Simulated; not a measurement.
# Ag3Dy3Si3, PBE: a self-consistent calculation at fixed positions

Program: an electronic-structure code (development build), plane waves with its own PAW datasets. The cell is a known structure type with other elements put in, at an estimated volume. It was generated, and needn't be a real material.

## Input

Lengths are in Å, energies in eV and positions fractional. Keys for the starting density, mixing and convergence are left out.

```yaml
crystal:
  lattice:
    - [3.57307146, 6.18873668, 0.0]
    - [-3.57307146, 6.18873668, 0.0]
    - [0.0, 0.0, 4.22480349]
  atoms:
    - { symbol: Ag, position: [0.3333, 0.3334, 0.5] }
    - { symbol: Ag, position: [0.6667, 0.6666, 0.5] }
    - { symbol: Ag, position: [0.0, 0.0, 0.0] }
    - { symbol: Dy, position: [0.5845, 0.4155, 0.0], spin: 5.0 }
    - { symbol: Dy, position: [0.4155, 0.0, 0.0], spin: -5.0 }
    - { symbol: Dy, position: [0.0, 0.5845, 0.0], spin: 5.0 }
    - { symbol: Si, position: [0.2471, 0.7529, 0.5] }
    - { symbol: Si, position: [0.7529, 0.0, 0.5] }
    - { symbol: Si, position: [0.0, 0.2471, 0.5] }
kpoints:
  mp_grid: { grid: [3, 3, 4], shift: [0.0, 0.0, 0.0] }
magnetization:
  spin_polarized: true
scf:
  occupations: { method: gaussian, width: 0.1106 }
hamiltonian:
  pseudopotentials: { kind: paw }
  xc: pbe
basis:
  ecutwfc: 420
```

## Result

- Free energy: -56497.9623 eV per cell, -6277.5514 eV per atom (its zero depends on the PAW datasets)
- Energy extrapolated to zero smearing: -56497.8930 eV per cell
- Valence electrons: 129
- k-points at the start of the run: 19 (the crystal's symmetry wasn't imposed)
- Spin: collinear
- Total spin moment of the cell: about 4.6 μB

Electrons near each atom are the smooth valence density's integral over a sphere (radii in Å: Ag 1.40, Dy 1.40, Si 1.40). The spheres may overlap, only waves up to 11 Å⁻¹ are summed, and the values aren't ionic charges. The spin moments are the program's own, from other spheres that don't overlap.

| Atom | Electrons | Spin moment, μB |
|---|---|---|
| Ag 1 | 18.27 | 0.00 |
| Ag 2 | 18.27 | 0.00 |
| Ag 3 | 18.22 | -0.01 |
| Dy 4 | 17.82 | 4.60 |
| Dy 5 | 17.82 | -4.60 |
| Dy 6 | 17.82 | 4.60 |
| Si 7 | 3.13 | -0.01 |
| Si 8 | 3.13 | -0.01 |
| Si 9 | 3.13 | -0.01 |

Long-wave Fourier components of the smooth valence density, as its integral over the cell times exp(-iG·r), in electrons:

| h k l | d, Å | Re | Im |
|---|---|---|---|
| 0 1 0 | 6.189 | -9.61 | 0.00 |
| 1 0 0 | 6.189 | -9.59 | 0.00 |
| 1 1 0 | 6.189 | -9.59 | 0.00 |
| 0 0 1 | 4.225 | 24.4 | 0.00 |
| 1 -1 0 | 3.573 | 23.3 | -23.3 |
| 1 2 0 | 3.573 | 23.3 | -23.3 |
| 2 1 0 | 3.573 | 23.3 | 23.3 |
| 0 1 1 | 3.489 | 16.2 | 0.00 |
| 0 1 -1 | 3.489 | 16.2 | 0.00 |
| 1 0 1 | 3.489 | 16.2 | 0.00 |
| 1 0 -1 | 3.489 | 16.2 | 0.00 |
| 1 1 1 | 3.489 | 16.2 | 0.00 |
| 1 1 -1 | 3.489 | 16.2 | 0.00 |
| 0 2 0 | 3.094 | 24.1 | 0.00 |

This state isn't known to be the ground state. An open f shell has many self-consistent states, and a run often ends in a higher one.
